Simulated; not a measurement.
# ScInAg2, PBE: a self-consistent calculation at fixed positions

Program: an electronic-structure code (development build), plane waves with its own PAW datasets. The cell matches entry 1509650 of the Crystallography Open Database, at 0.979 times its volume per atom.

## Input

Lengths are in Å, energies in eV and positions fractional. Keys for the starting density, mixing and convergence are left out.

```yaml
crystal:
  lattice:
    - [0.0, 3.335732, 3.335732]
    - [3.335732, 0.0, 3.335732]
    - [3.335732, 3.335732, 0.0]
  atoms:
    - { symbol: Sc, position: [0.5, 0.5, 0.5] }
    - { symbol: In, position: [0.0, 0.0, 0.0] }
    - { symbol: Ag, position: [0.25, 0.25, 0.25] }
    - { symbol: Ag, position: [0.75, 0.75, 0.75] }
kpoints:
  mp_grid: { grid: [5, 5, 5], shift: [0.0, 0.0, 0.0] }
magnetization:
  spin_polarized: false
scf:
  occupations: { method: fermi_dirac }
  lower_state_search: "off"
hamiltonian:
  pseudopotentials: { kind: paw }
  xc: pbe
basis:
  ecutwfc: 420
```

## Result

- Free energy: -22915.9843 eV per cell, -5728.9961 eV per atom (its zero depends on the PAW datasets)
- Energy extrapolated to zero smearing: -22915.9594 eV per cell
- Valence electrons: 62
- k-points at the start of the run: 10
- Spin: not polarised

Electrons near each atom are the smooth valence density's integral over a sphere (radii in Å: Sc 1.40, In 1.40, Ag 1.40). The spheres may overlap, only waves up to 11 Å⁻¹ are summed, and the values aren't ionic charges.

| Atom | Electrons |
|---|---|
| Sc 1 | 9.54 |
| In 2 | 11.58 |
| Ag 3 | 18.20 |
| Ag 4 | 18.20 |

Long-wave Fourier components of the smooth valence density, as its integral over the cell times exp(-iG·r), in electrons:

| h k l | d, Å | Re | Im |
|---|---|---|---|
| 0 0 1 | 3.852 | 1.56 | 0.00 |
| 0 1 0 | 3.852 | 1.56 | 0.00 |
| 1 0 0 | 3.852 | 1.56 | 0.00 |
| 1 1 1 | 3.852 | 1.56 | 0.00 |
| 0 1 1 | 3.336 | -12.0 | 0.00 |
| 1 0 1 | 3.336 | -12.0 | 0.00 |
| 1 1 0 | 3.336 | -12.0 | 0.00 |
| 0 1 -1 | 2.359 | 31.2 | 0.00 |
| 1 0 -1 | 2.359 | 31.2 | 0.00 |
| 1 -1 0 | 2.359 | 31.2 | 0.00 |
| 1 2 1 | 2.359 | 31.2 | 0.00 |
| 2 1 1 | 2.359 | 31.2 | 0.00 |
| 1 1 2 | 2.359 | 31.2 | 0.00 |
| 0 2 1 | 2.011 | 0.63 | 0.00 |

This state isn't known to be the ground state.
